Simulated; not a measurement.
# Pb, PBE: a self-consistent calculation at fixed positions

Program: an electronic-structure code (development build), plane waves with its own PAW datasets. The system is an isolated atom, molecule or cluster in a periodic box.

## Input

Lengths are in Å, energies in eV and positions fractional. Keys for the starting density, mixing and convergence are left out.

```yaml
crystal:
  lattice:
    - [7.723113, 0.0, 0.0]
    - [0.0, 6.282563, 0.0]
    - [0.0, 0.0, 9.630817]
  atoms:
    - { symbol: Pb, position: [0.51299, 0.283502, 0.878814] }
kpoints:
  mp_grid: { grid: [1, 1, 1], shift: [0.0, 0.0, 0.0] }
magnetization:
  spin_polarized: false
scf:
  occupations: { method: fermi_dirac }
  lower_state_search: "off"
hamiltonian:
  pseudopotentials: { kind: paw }
  xc: pbe
basis:
  ecutwfc: 420
```

## Result

- Free energy: -11903.1412 eV per cell, -11903.1412 eV per atom (its zero depends on the PAW datasets)
- Energy extrapolated to zero smearing: -11902.9602 eV per cell
- Valence electrons: 14
- k-points at the start of the run: 1
- Spin: not polarised

Electrons near each atom are the smooth valence density's integral over a sphere (radii in Å: Pb 1.40). The spheres may overlap, only waves up to 11 Å⁻¹ are summed, and the values aren't ionic charges.

| Atom | Electrons |
|---|---|
| Pb 1 | 11.85 |

Long-wave Fourier components of the smooth valence density, as its integral over the cell times exp(-iG·r), in electrons:

| h k l | d, Å | Re | Im |
|---|---|---|---|
| 0 0 1 | 9.631 | 9.33 | 8.89 |
| 1 0 0 | 7.723 | -12.4 | 1.01 |
| 0 1 0 | 6.283 | -2.48 | -11.6 |
| 1 0 1 | 6.025 | -8.97 | -7.25 |
| 1 0 -1 | 6.025 | -7.67 | 8.61 |
| 0 1 1 | 5.262 | 5.80 | -9.44 |
| 0 1 -1 | 5.262 | -9.15 | -6.25 |
| 1 1 0 | 4.874 | 3.08 | 10.3 |
| 1 -1 0 | 4.874 | 1.38 | -10.6 |
| 0 0 2 | 4.815 | 0.50 | 10.4 |
| 1 1 1 | 4.349 | -4.54 | 8.95 |
| 1 1 -1 | 4.349 | 8.73 | 4.97 |
| 1 -1 1 | 4.349 | 7.80 | -6.32 |
| 1 -1 -1 | 4.349 | -5.94 | -8.10 |

This state isn't known to be the ground state.
